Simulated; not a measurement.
# Pb2Cl8Br, a composed functional: a self-consistent calculation at fixed positions

Program: an electronic-structure code (development build), plane waves with its own PAW datasets. The cell is a crystal's, with a point defect. It was generated, and needn't be a real material.

## Input

Lengths are in Å, energies in eV and positions fractional. Keys for the starting density, mixing and convergence are left out.

```yaml
crystal:
  lattice:
    - [0.018401, 5.370645, -0.03059]
    - [2.716486, -2.706887, 5.385906]
    - [8.174662, 2.743085, -5.441829]
  atoms:
    - { symbol: Pb, position: [0.278863, 0.760431, 0.759848] }
    - { symbol: Pb, position: [0.741725, 0.249155, 0.240532] }
    - { symbol: Cl, position: [0.866905, 0.436062, 0.686014] }
    - { symbol: Cl, position: [0.088207, 0.052908, 0.828942] }
    - { symbol: Cl, position: [0.15011, 0.586936, 0.310481] }
    - { symbol: Cl, position: [0.854208, 0.957289, 0.188857] }
    - { symbol: Cl, position: [0.356527, 0.644286, 0.950234] }
    - { symbol: Cl, position: [0.67213, 0.817775, 0.550282] }
    - { symbol: Cl, position: [0.624404, 0.327231, 0.047438] }
    - { symbol: Cl, position: [0.341487, 0.169002, 0.450312] }
    - { symbol: Br, position: [0.25655, 0.289375, 0.653882] }
kpoints:
  mp_grid: { grid: [4, 3, 2], shift: [0.0, 0.0, 0.0] }
magnetization:
  spin_polarized: false
scf:
  occupations: { method: fermi_dirac, width: 0.0132 }
  lower_state_search: "off"
hamiltonian:
  pseudopotentials: { kind: paw }
  xc: { exchange: r2scan, correlation: pbe }
total_charge: -2
basis:
  ecutwfc: 500
```

## Result

- Free energy: -35294.8615 eV per cell, -3208.6238 eV per atom (its zero depends on the PAW datasets)
- Energy extrapolated to zero smearing: -35294.8585 eV per cell
- Valence electrons: 93
- k-points at the start of the run: 14
- Spin: not polarised

Electrons near each atom are the smooth valence density's integral over a sphere (radii in Å: Pb 1.40, Cl 1.28, Br 1.40). The spheres may overlap, only waves up to 11 Å⁻¹ are summed, and the values aren't ionic charges.

| Atom | Electrons |
|---|---|
| Pb 1 | 12.15 |
| Pb 2 | 12.31 |
| Cl 3 | 6.35 |
| Cl 4 | 6.40 |
| Cl 5 | 6.27 |
| Cl 6 | 6.46 |
| Cl 7 | 6.32 |
| Cl 8 | 6.29 |
| Cl 9 | 6.30 |
| Cl 10 | 6.47 |
| Br 11 | 6.51 |

Long-wave Fourier components of the smooth valence density, as its integral over the cell times exp(-iG·r), in electrons:

| h k l | d, Å | Re | Im |
|---|---|---|---|
| 0 0 1 | 9.737 | -1.39 | 5.04 |
| 0 1 0 | 5.981 | -1.05 | -5.10 |
| 0 1 -1 | 5.384 | 14.5 | 2.89 |
| 0 0 2 | 4.868 | -19.5 | -3.93 |
| 0 1 1 | 4.851 | -16.7 | 0.00 |
| 1 -1 1 | 4.828 | -4.61 | 5.72 |
| 1 0 0 | 4.784 | -0.67 | -3.59 |
| 1 0 1 | 4.700 | 21.6 | 2.27 |
| 1 -1 0 | 4.697 | -13.4 | 3.23 |
| 1 -1 2 | 4.030 | 20.3 | -5.47 |
| 0 1 -2 | 4.012 | 5.79 | -0.94 |
| 1 0 -1 | 3.978 | -21.2 | 1.84 |
| 1 0 2 | 3.837 | 1.83 | 1.31 |
| 1 -1 -1 | 3.811 | -3.32 | -3.63 |

This state isn't known to be the ground state.
